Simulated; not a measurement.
# CaI2, PBE: a self-consistent calculation at fixed positions

Program: an electronic-structure code (development build), plane waves with its own PAW datasets. The cell matches entry 1010836 of the Crystallography Open Database, at 0.971 times its volume per atom.

## Input

Lengths are in Å, energies in eV and positions fractional. Keys for the starting density, mixing and convergence are left out.

```yaml
crystal:
  lattice:
    - [2.218232, 3.842087, 0.0]
    - [-2.218232, 3.842087, 0.0]
    - [0.0, 0.0, 6.892364]
  atoms:
    - { symbol: Ca, position: [0.0, 0.0, 0.0] }
    - { symbol: I, position: [0.33333, 0.33334, 0.25] }
    - { symbol: I, position: [0.66667, 0.66666, 0.75] }
kpoints:
  mp_grid: { grid: [5, 5, 3], shift: [0.0, 0.0, 0.5] }
magnetization:
  spin_polarized: false
scf:
  occupations: { method: fermi_dirac }
  lower_state_search: "off"
hamiltonian:
  pseudopotentials: { kind: paw }
  xc: pbe
basis:
  ecutwfc: 420
```

## Result

- Free energy: -16847.5474 eV per cell, -5615.8491 eV per atom (its zero depends on the PAW datasets)
- Energy extrapolated to zero smearing: -16847.5474 eV per cell
- Valence electrons: 44
- k-points at the start of the run: 12
- Spin: not polarised

Electrons near each atom are the smooth valence density's integral over a sphere (radii in Å: Ca 1.40, I 1.40). The spheres may overlap, only waves up to 11 Å⁻¹ are summed, and the values aren't ionic charges.

| Atom | Electrons |
|---|---|
| Ca 1 | 8.42 |
| I 2 | 15.15 |
| I 3 | 15.15 |

Long-wave Fourier components of the smooth valence density, as its integral over the cell times exp(-iG·r), in electrons:

| h k l | d, Å | Re | Im |
|---|---|---|---|
| 0 0 1 | 6.892 | 8.55 | 0.00 |
| 0 1 0 | 3.842 | -5.53 | 0.00 |
| 1 0 0 | 3.842 | -5.53 | 0.00 |
| 1 1 0 | 3.842 | -5.53 | 0.00 |
| 0 0 2 | 3.446 | -16.4 | 0.00 |
| 0 1 1 | 3.356 | -13.2 | 0.00 |
| 0 1 -1 | 3.356 | 25.3 | 0.00 |
| 1 0 1 | 3.356 | -13.2 | 0.00 |
| 1 0 -1 | 3.356 | 25.3 | 0.00 |
| 1 1 1 | 3.356 | 25.3 | 0.00 |
| 1 1 -1 | 3.356 | -13.2 | 0.00 |
| 0 1 2 | 2.565 | 13.5 | 0.00 |
| 0 1 -2 | 2.565 | 13.7 | 0.00 |
| 1 0 2 | 2.565 | 13.5 | 0.00 |

This state isn't known to be the ground state.
